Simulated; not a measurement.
# Rb3Cl6Sm, r2SCAN: a self-consistent calculation at fixed positions

Program: an electronic-structure code (development build), plane waves with its own PAW datasets. The cell is a known structure type with other elements put in, at an estimated volume. It was generated, and needn't be a real material.

## Input

Lengths are in Å, energies in eV and positions fractional. Keys for the starting density, mixing and convergence are left out.

```yaml
crystal:
  lattice:
    - [0.0, 5.42346228, 5.42346228]
    - [5.42346228, 0.0, 5.42346228]
    - [5.42346228, 5.42346228, 0.0]
  atoms:
    - { symbol: Rb, position: [0.25, 0.25, 0.25] }
    - { symbol: Rb, position: [0.75, 0.75, 0.75] }
    - { symbol: Rb, position: [0.5, 0.5, 0.5] }
    - { symbol: Cl, position: [0.2299, 0.7701, 0.7701] }
    - { symbol: Cl, position: [0.7701, 0.2299, 0.7701] }
    - { symbol: Cl, position: [0.7701, 0.2299, 0.2299] }
    - { symbol: Cl, position: [0.2299, 0.7701, 0.2299] }
    - { symbol: Cl, position: [0.7701, 0.7701, 0.2299] }
    - { symbol: Cl, position: [0.2299, 0.2299, 0.7701] }
    - { symbol: Sm, position: [0.0, 0.0, 0.0] }
kpoints:
  mp_grid: { grid: [3, 3, 3], shift: [0.0, 0.0, 0.0] }
magnetization:
  spin_polarized: false
scf:
  occupations: { method: fermi_dirac }
  lower_state_search: standard
hamiltonian:
  pseudopotentials: { kind: paw }
  xc: r2scan
basis:
  ecutwfc: 500
```

## Result

- Free energy: -24610.3334 eV per cell, -2461.0333 eV per atom (its zero depends on the PAW datasets)
- Energy extrapolated to zero smearing: -24610.1983 eV per cell
- Valence electrons: 85
- k-points at the start of the run: 4
- Spin: not polarised

Electrons near each atom are the smooth valence density's integral over a sphere (radii in Å: Rb 1.40, Cl 1.28, Sm 1.40). The spheres may overlap, only waves up to 11 Å⁻¹ are summed, and the values aren't ionic charges.

| Atom | Electrons |
|---|---|
| Rb 1 | 7.42 |
| Rb 2 | 7.42 |
| Rb 3 | 7.56 |
| Cl 4 | 6.31 |
| Cl 5 | 6.31 |
| Cl 6 | 6.31 |
| Cl 7 | 6.31 |
| Cl 8 | 6.31 |
| Cl 9 | 6.31 |
| Sm 10 | 13.98 |

Long-wave Fourier components of the smooth valence density, as the integral over the cell of the density times exp(-iG·r), in electrons:

| h k l | d, Å | Re | Im |
|---|---|---|---|
| 0 0 1 | 6.263 | 10.7 | 0.00 |
| 0 1 0 | 6.263 | 10.7 | 0.00 |
| 1 0 0 | 6.263 | 10.7 | 0.00 |
| 1 1 1 | 6.263 | 10.7 | 0.00 |
| 0 1 1 | 5.423 | 18.1 | 0.00 |
| 1 0 1 | 5.423 | 18.1 | 0.00 |
| 1 1 0 | 5.423 | 18.1 | 0.00 |
| 0 1 -1 | 3.835 | 17.9 | 0.00 |
| 1 0 -1 | 3.835 | 17.9 | 0.00 |
| 1 1 2 | 3.835 | 17.9 | 0.00 |
| 1 2 1 | 3.835 | 17.9 | 0.00 |
| 1 -1 0 | 3.835 | 17.9 | 0.00 |
| 2 1 1 | 3.835 | 17.9 | 0.00 |
| 0 1 2 | 3.271 | 3.74 | 0.00 |

This state isn't known to be the ground state. Spin polarisation was switched off, and a magnetic state may lie much lower.
